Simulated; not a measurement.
# K4Ni2O4, r2SCAN +U: a self-consistent calculation at fixed positions

Program: an electronic-structure code (development build), plane waves with its own PAW datasets. The cell matches entry 1530497 of the Crystallography Open Database, at 1.006 times its volume per atom.

## Input

Lengths are in Å, energies in eV and positions fractional. Keys for the starting density, mixing and convergence are left out.

```yaml
crystal:
  lattice:
    - [1.980479, 5.941436, -6.432447]
    - [3.960957, 0.0, 0.0]
    - [-1.980479, 1.980478, 6.432447]
  atoms:
    - { symbol: K, position: [0.1713, 0.6574, 0.4861] }
    - { symbol: K, position: [0.6713, 0.6574, 0.9861] }
    - { symbol: K, position: [0.3287, 0.3426, 0.0139] }
    - { symbol: K, position: [0.8287, 0.3426, 0.5139] }
    - { symbol: Ni, position: [0.0, 0.0, 0.0] }
    - { symbol: Ni, position: [0.5, 0.0, 0.5] }
    - { symbol: O, position: [0.0657, 0.8686, 0.8029] }
    - { symbol: O, position: [0.5657, 0.8686, 0.3029] }
    - { symbol: O, position: [0.4343, 0.1314, 0.6971] }
    - { symbol: O, position: [0.9343, 0.1314, 0.1971] }
kpoints:
  mp_grid: { grid: [3, 5, 3], shift: [0.5, 0.0, 0.0] }
magnetization:
  spin_polarized: true
  magnetic_field: 177.06
scf:
  occupations: { method: fermi_dirac }
hamiltonian:
  pseudopotentials: { kind: paw }
  xc: r2scan
  hubbard:
    projectors: all-electron-ortho-atomic
    sites: [{ species: Ni, l: d, u_eff: 5.0 }]
total_charge: -2
basis:
  ecutwfc: 500
```

## Result

- Free energy: -20122.4387 eV per cell, -2012.2439 eV per atom (its zero depends on the PAW datasets)
- Energy extrapolated to zero smearing: -20122.4387 eV per cell
- Valence electrons: 98
- k-points at the start of the run: 23
- Spin: collinear
- Total spin moment of the cell: about 2.0 μB

Electrons near each atom are the smooth valence density's integral over a sphere (radii in Å: K 1.40, Ni 1.38, O 0.95). The spheres may overlap, only waves up to 11 Å⁻¹ are summed, and the values aren't ionic charges. The spin moments are the program's own, from other spheres that don't overlap.

| Atom | Electrons | Spin moment, μB |
|---|---|---|
| K 1 | 7.90 | 0.00 |
| K 2 | 7.90 | 0.00 |
| K 3 | 7.90 | 0.00 |
| K 4 | 7.90 | 0.00 |
| Ni 5 | 18.85 | 0.86 |
| Ni 6 | 18.85 | 0.86 |
| O 7 | 5.75 | 0.04 |
| O 8 | 5.75 | 0.04 |
| O 9 | 5.75 | 0.04 |
| O 10 | 5.75 | 0.04 |

Long-wave Fourier components of the smooth valence density, as its integral over the cell times exp(-iG·r), in electrons:

| h k l | d, Å | Re | Im |
|---|---|---|---|
| 1 0 -1 | 6.432 | 19.7 | 0.00 |
| 2 0 0 | 3.786 | 30.7 | 0.00 |
| 1 1 -1 | 3.786 | 30.7 | 0.00 |
| 0 1 0 | 3.786 | 30.7 | 0.00 |
| 1 0 1 | 3.786 | 30.7 | 0.00 |
| 2 0 -2 | 3.216 | -5.77 | 0.00 |
| 3 0 -1 | 2.910 | 31.9 | 0.00 |
| 1 -1 -1 | 2.910 | 31.9 | 0.00 |
| 2 1 -2 | 2.910 | 31.9 | 0.00 |
| 0 0 2 | 2.910 | 31.9 | 0.00 |
| 1 -1 1 | 2.801 | 62.6 | 0.00 |
| 2 1 0 | 2.801 | 62.2 | 0.00 |
| 2 -1 0 | 2.568 | 16.7 | 0.00 |
| 3 1 -1 | 2.568 | 16.4 | 0.00 |

This state isn't known to be the ground state.
